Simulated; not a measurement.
# Li4O8W2, PBE: a self-consistent calculation at fixed positions

Program: an electronic-structure code (development build), plane waves with its own PAW datasets. The cell is strained, with displaced atoms. It was generated, and needn't be a real material.

## Input

Lengths are in Å, energies in eV and positions fractional. Keys for the starting density, mixing and convergence are left out.

```yaml
crystal:
  lattice:
    - [4.935566, 3.111002, -0.096538]
    - [4.944921, -3.126326, -0.009096]
    - [0.105298, 0.07326, -5.027207]
  atoms:
    - { symbol: Li, position: [0.651947, 0.935576, 0.755881] }
    - { symbol: Li, position: [0.059436, 0.351802, 0.767113] }
    - { symbol: Li, position: [0.325136, 0.070484, 0.249369] }
    - { symbol: Li, position: [0.948591, 0.651482, 0.254783] }
    - { symbol: O, position: [0.269768, 0.982448, 0.866379] }
    - { symbol: O, position: [0.998055, 0.745536, 0.640455] }
    - { symbol: O, position: [0.736645, 0.992154, 0.122163] }
    - { symbol: O, position: [0.991834, 0.272685, 0.377978] }
    - { symbol: W, position: [0.324309, 0.682003, 0.749289] }
    - { symbol: W, position: [0.673699, 0.334136, 0.234317] }
    - { symbol: O, position: [0.504049, 0.300841, 0.557328] }
    - { symbol: O, position: [0.701905, 0.51508, 0.926479] }
    - { symbol: O, position: [0.512029, 0.695516, 0.455986] }
    - { symbol: O, position: [0.286201, 0.498375, 0.056137] }
kpoints:
  mp_grid: { grid: [4, 4, 4], shift: [0.0, 0.0, 0.0] }
magnetization:
  spin_polarized: false
scf:
  occupations: { method: fermi_dirac }
  lower_state_search: "off"
hamiltonian:
  pseudopotentials: { kind: paw }
  xc: pbe
basis:
  ecutwfc: 420
```

## Result

- Free energy: -26138.3527 eV per cell, -1867.0252 eV per atom (its zero depends on the PAW datasets)
- Energy extrapolated to zero smearing: -26138.3527 eV per cell
- Valence electrons: 88
- k-points at the start of the run: 36
- Spin: not polarised

Electrons near each atom are the smooth valence density's integral over a sphere (radii in Å: Li 1.40, O 0.95, W 1.40). The spheres may overlap, only waves up to 11 Å⁻¹ are summed, and the values aren't ionic charges.

| Atom | Electrons |
|---|---|
| Li 1 | 3.28 |
| Li 2 | 3.07 |
| Li 3 | 3.12 |
| Li 4 | 3.21 |
| O 5 | 5.82 |
| O 6 | 5.70 |
| O 7 | 5.64 |
| O 8 | 5.69 |
| W 9 | 13.64 |
| W 10 | 12.95 |
| O 11 | 5.72 |
| O 12 | 5.74 |
| O 13 | 5.80 |
| O 14 | 5.73 |

Long-wave Fourier components of the smooth valence density, as its integral over the cell times exp(-iG·r), in electrons:

| h k l | d, Å | Re | Im |
|---|---|---|---|
| 0 1 0 | 5.282 | -12.9 | 1.83 |
| 1 0 0 | 5.263 | -11.7 | 0.52 |
| 0 0 1 | 5.024 | 1.05 | 1.74 |
| 1 1 0 | 4.938 | 17.2 | -1.02 |
| 1 0 1 | 3.711 | 16.1 | -0.69 |
| 0 1 -1 | 3.654 | 19.4 | -0.49 |
| 0 1 1 | 3.627 | -17.2 | 1.06 |
| 1 1 1 | 3.579 | 0.20 | 1.69 |
| 1 0 -1 | 3.562 | -16.9 | 0.66 |
| 1 1 -1 | 3.467 | -1.03 | 0.15 |
| 1 -1 0 | 3.118 | -6.28 | -0.41 |
| 1 2 0 | 2.916 | -13.2 | 1.04 |
| 2 1 0 | 2.907 | -13.6 | 0.54 |
| 1 -1 1 | 2.684 | -0.30 | -0.51 |

This state isn't known to be the ground state.
